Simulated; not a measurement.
# MgTe4Ag2Rb2, a composed functional: a self-consistent calculation at fixed positions

Program: an electronic-structure code (development build), plane waves with its own PAW datasets. The cell is a known structure type with other elements put in, at an estimated volume. It was generated, and needn't be a real material.

## Input

Lengths are in Å, energies in eV and positions fractional. Keys for the starting density, mixing and convergence are left out.

```yaml
crystal:
  lattice:
    - [6.448997, 0.0, 0.0]
    - [3.224499, -7.51326, 0.0]
    - [0.0, 0.0, -6.458907]
  atoms:
    - { symbol: Mg, position: [0.0, 0.0, 0.0] }
    - { symbol: Te, position: [0.13618, 0.21242, 0.24098] }
    - { symbol: Te, position: [0.86382, 0.78758, 0.24098] }
    - { symbol: Te, position: [0.3486, 0.78758, 0.75902] }
    - { symbol: Te, position: [0.6514, 0.21242, 0.75902] }
    - { symbol: Ag, position: [0.0, 0.0, 0.5] }
    - { symbol: Ag, position: [0.5, 0.0, 0.0] }
    - { symbol: Rb, position: [0.5, 0.5, 0.2603] }
    - { symbol: Rb, position: [0.0, 0.5, 0.7397] }
kpoints:
  mp_grid: { grid: [2, 1, 2], shift: [0, 0, 0] }
magnetization:
  spin_polarized: false
scf:
  occupations: { method: fermi_dirac }
hamiltonian:
  pseudopotentials: { kind: paw }
  xc: { exchange: pbe, correlation: pbe, exx: { coeff: 0.319 } }
basis:
  ecutwfc: 420
```

## Result

The hybrid ran on the mesh above. Its free energy and density were then corrected to a 3×3×3 mesh, by adding the change that a PBE run showed between the two meshes.

- Free energy: -51596.1886 eV per cell, -5732.9098 eV per atom (its zero depends on the PAW datasets)
- Valence electrons: 130
- k-points at the start of the run: 4
- Spin: not polarised

Electrons near each atom are the smooth valence density's integral over a sphere (radii in Å: Mg 1.40, Te 1.40, Ag 1.40, Rb 1.40). The spheres may overlap, only waves up to 11 Å⁻¹ are summed, and the values aren't ionic charges.

| Atom | Electrons |
|---|---|
| Mg 1 | 9.04 |
| Te 2 | 14.13 |
| Te 3 | 14.13 |
| Te 4 | 14.13 |
| Te 5 | 14.13 |
| Ag 6 | 18.07 |
| Ag 7 | 18.09 |
| Rb 8 | 7.44 |
| Rb 9 | 7.44 |

Long-wave Fourier components of the smooth valence density, as its integral over the cell times exp(-iG·r), in electrons:

| h k l | d, Å | Re | Im |
|---|---|---|---|
| 0 1 0 | 7.513 | 42.9 | 0.00 |
| 0 0 1 | 6.459 | 11.2 | 0.00 |
| 1 0 0 | 5.926 | 10.8 | 0.00 |
| 1 1 0 | 5.926 | 10.8 | 0.00 |
| 0 1 1 | 4.898 | 9.83 | 0.00 |
| 0 1 -1 | 4.898 | 9.83 | 0.00 |
| 1 0 1 | 4.367 | -22.6 | -18.3 |
| 1 0 -1 | 4.367 | -22.6 | 18.3 |
| 1 1 1 | 4.367 | -22.6 | 18.3 |
| 1 1 -1 | 4.367 | -22.6 | -18.3 |
| 1 2 0 | 3.956 | 6.81 | 0.00 |
| 1 -1 0 | 3.956 | 6.83 | 0.00 |
| 0 2 0 | 3.757 | 7.42 | 0.00 |
| 1 2 1 | 3.373 | -20.0 | 46.9 |

This state isn't known to be the ground state.
